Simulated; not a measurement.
# Pa4, PBE: a self-consistent calculation at fixed positions

Program: an electronic-structure code (development build), plane waves with its own PAW datasets. The cell is a known structure type with other elements put in, at an estimated volume. It was generated, and needn't be a real material.

## Input

Lengths are in Å, energies in eV and positions fractional. Keys for the starting density, mixing and convergence are left out.

```yaml
crystal:
  lattice:
    - [1.686306, 2.920766, 0.0]
    - [-1.686306, 2.920766, 0.0]
    - [0.0, 0.0, 10.921673]
  atoms:
    - { symbol: Pa, position: [0.0, 0.0, 0.0] }
    - { symbol: Pa, position: [0.0, 0.0, 0.5] }
    - { symbol: Pa, position: [0.33333, 0.33334, 0.75] }
    - { symbol: Pa, position: [0.66666, 0.66667, 0.25] }
kpoints:
  mp_grid: { grid: [6, 6, 2], shift: [0.0, 0.0, 0.5] }
magnetization:
  spin_polarized: false
scf:
  occupations: { method: fermi_dirac }
  lower_state_search: "off"
hamiltonian:
  pseudopotentials: { kind: paw }
  xc: pbe
basis:
  ecutwfc: 420
```

## Result

- Free energy: -54591.1463 eV per cell, -13647.7866 eV per atom (its zero depends on the PAW datasets)
- Energy extrapolated to zero smearing: -54590.9853 eV per cell
- Valence electrons: 52
- k-points at the start of the run: 7
- Spin: not polarised

Electrons near each atom are the smooth valence density's integral over a sphere (radii in Å: Pa 1.40). The spheres may overlap, only waves up to 11 Å⁻¹ are summed, and the values aren't ionic charges.

| Atom | Electrons |
|---|---|
| Pa 1 | 9.89 |
| Pa 2 | 9.89 |
| Pa 3 | 9.89 |
| Pa 4 | 9.89 |

Long-wave Fourier components of the smooth valence density, as its integral over the cell times exp(-iG·r), in electrons:

| h k l | d, Å | Re | Im |
|---|---|---|---|
| 0 1 0 | 2.921 | 4.45 | 0.00 |
| 1 0 0 | 2.921 | 4.45 | 0.00 |
| 1 1 0 | 2.921 | 4.45 | 0.00 |
| 0 1 1 | 2.822 | 7.17 | 0.00 |
| 0 1 -1 | 2.822 | -7.17 | 0.00 |
| 1 1 1 | 2.822 | -7.17 | 0.00 |
| 1 1 -1 | 2.822 | 7.17 | 0.00 |
| 1 0 1 | 2.822 | 7.17 | 0.00 |
| 1 0 -1 | 2.822 | -7.17 | 0.00 |
| 0 0 4 | 2.730 | 15.3 | 0.00 |
| 0 1 2 | 2.575 | 10.1 | 0.00 |
| 0 1 -2 | 2.575 | 10.1 | 0.00 |
| 1 0 2 | 2.575 | 10.1 | 0.00 |
| 1 0 -2 | 2.575 | 10.1 | 0.00 |

This state isn't known to be the ground state.
